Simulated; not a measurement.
# LuN, a composed functional: a self-consistent calculation at fixed positions

Program: an electronic-structure code (development build), plane waves with its own PAW datasets. The cell is a known structure type with other elements put in, at an estimated volume. It was generated, and needn't be a real material.

## Input

Lengths are in Å, energies in eV and positions fractional. Keys for the starting density, mixing and convergence are left out.

```yaml
crystal:
  lattice:
    - [0.0, 2.374814, 2.374814]
    - [2.374814, 0.0, 2.374814]
    - [2.374814, 2.374814, 0.0]
  atoms:
    - { symbol: Lu, position: [0.0, 0.0, 0.0] }
    - { symbol: "N", position: [0.5, 0.5, 0.5] }
kpoints:
  mp_grid: { grid: [4, 4, 4], shift: [0, 0, 0] }
magnetization:
  spin_polarized: false
scf:
  occupations: { method: gaussian, width: 0.1592 }
hamiltonian:
  pseudopotentials: { kind: paw }
  xc:
    exchange: pbe
    correlation: pbe
    exx: { coeff: 0.461, omega: 0.2 }
basis:
  ecutwfc: 420
```

## Result

The hybrid ran on the mesh above. Its free energy and density were then corrected to a 7×7×7 mesh, by adding the change that a PBE run showed between the two meshes.

- Free energy: -15119.8607 eV per cell, -7559.9304 eV per atom (its zero depends on the PAW datasets)
- Valence electrons: 30
- k-points at the start of the run: 8
- Spin: not polarised

Electrons near each atom are the smooth valence density's integral over a sphere (radii in Å: Lu 1.40, N 1.02). The spheres may overlap, only waves up to 11 Å⁻¹ are summed, and the values aren't ionic charges.

| Atom | Electrons |
|---|---|
| Lu 1 | 23.08 |
| N 2 | 4.97 |

Long-wave Fourier components of the smooth valence density, as its integral over the cell times exp(-iG·r), in electrons:

| h k l | d, Å | Re | Im |
|---|---|---|---|
| 0 0 1 | 2.742 | 13.0 | 0.00 |
| 0 1 0 | 2.742 | 13.0 | 0.00 |
| 1 0 0 | 2.742 | 13.0 | 0.00 |
| 1 1 1 | 2.742 | 13.0 | 0.00 |
| 0 1 1 | 2.375 | 17.5 | 0.00 |
| 1 0 1 | 2.375 | 17.5 | 0.00 |
| 1 1 0 | 2.375 | 17.5 | 0.00 |
| 1 2 1 | 1.679 | 11.5 | 0.00 |
| 2 1 1 | 1.679 | 11.5 | 0.00 |
| 0 1 -1 | 1.679 | 11.5 | 0.00 |
| 1 0 -1 | 1.679 | 11.5 | 0.00 |
| 1 1 2 | 1.679 | 11.5 | 0.00 |
| 1 -1 0 | 1.679 | 11.5 | 0.00 |
| 0 1 2 | 1.432 | 7.12 | 0.00 |

This state isn't known to be the ground state.
